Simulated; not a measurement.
# Ir3OGe, a composed functional +U: a self-consistent calculation at fixed positions

Program: an electronic-structure code (development build), plane waves with its own PAW datasets. The cell is a known structure type with other elements put in, at an estimated volume. It was generated, and needn't be a real material.

## Input

Lengths are in Å, energies in eV and positions fractional. Keys for the starting density, mixing and convergence are left out.

```yaml
crystal:
  lattice:
    - [4.05658096, 0.0, 0.0]
    - [0.0, 4.05658096, 0.0]
    - [0.0, 0.0, 4.05658096]
  atoms:
    - { symbol: Ir, position: [0.5, 0.5, 0.0] }
    - { symbol: Ir, position: [0.0, 0.5, 0.5] }
    - { symbol: Ir, position: [0.5, 0.0, 0.5] }
    - { symbol: O, position: [0.5, 0.5, 0.5] }
    - { symbol: Ge, position: [0.0, 0.0, 0.0] }
kpoints:
  mp_grid: { grid: [5, 5, 5], shift: [0.5, 0.5, 0.5] }
magnetization:
  spin_polarized: false
scf:
  occupations: { method: gaussian, width: 0.0124 }
  lower_state_search: "off"
hamiltonian:
  pseudopotentials: { kind: paw }
  xc: { exchange: { slater: 0.36, b88: 0.64 }, correlation: pbe }
  hubbard:
    projectors: all-electron-ortho-atomic
    sites: [{ species: Ir, l: d, u: 1.68, j: 0.89 }]
basis:
  ecutwfc: 420
```

## Result

- Free energy: -40303.5060 eV per cell, -8060.7012 eV per atom (its zero depends on the PAW datasets)
- Energy extrapolated to zero smearing: -40303.5057 eV per cell
- Valence electrons: 71
- k-points at the start of the run: 10
- Spin: not polarised

Electrons near each atom are the smooth valence density's integral over a sphere (radii in Å: Ir 1.40, O 0.95, Ge 1.40). The spheres may overlap, only waves up to 11 Å⁻¹ are summed, and the values aren't ionic charges.

| Atom | Electrons |
|---|---|
| Ir 1 | 16.15 |
| Ir 2 | 16.15 |
| Ir 3 | 16.15 |
| O 4 | 5.97 |
| Ge 5 | 12.88 |

Eigenvalues of the Hubbard occupation matrices (for one spin):

- Ir 1 5d: 0.62 0.82 0.83 0.83 0.86
- Ir 2 5d: 0.62 0.82 0.83 0.83 0.86
- Ir 3 5d: 0.62 0.82 0.83 0.83 0.86

Long-wave Fourier components of the smooth valence density, as its integral over the cell times exp(-iG·r), in electrons:

| h k l | d, Å | Re | Im |
|---|---|---|---|
| 0 0 1 | 4.057 | -6.19 | 0.00 |
| 0 1 0 | 4.057 | -6.19 | 0.00 |
| 1 0 0 | 4.057 | -6.19 | 0.00 |
| 0 1 1 | 2.868 | 3.85 | 0.00 |
| 0 1 -1 | 2.868 | 3.85 | 0.00 |
| 1 0 1 | 2.868 | 3.85 | 0.00 |
| 1 0 -1 | 2.868 | 3.85 | 0.00 |
| 1 1 0 | 2.868 | 3.85 | 0.00 |
| 1 -1 0 | 2.868 | 3.85 | 0.00 |
| 1 1 1 | 2.342 | 26.8 | 0.00 |
| 1 1 -1 | 2.342 | 26.8 | 0.00 |
| 1 -1 1 | 2.342 | 26.8 | 0.00 |
| 1 -1 -1 | 2.342 | 26.8 | 0.00 |
| 0 0 2 | 2.028 | 27.9 | 0.00 |

This state isn't known to be the ground state.
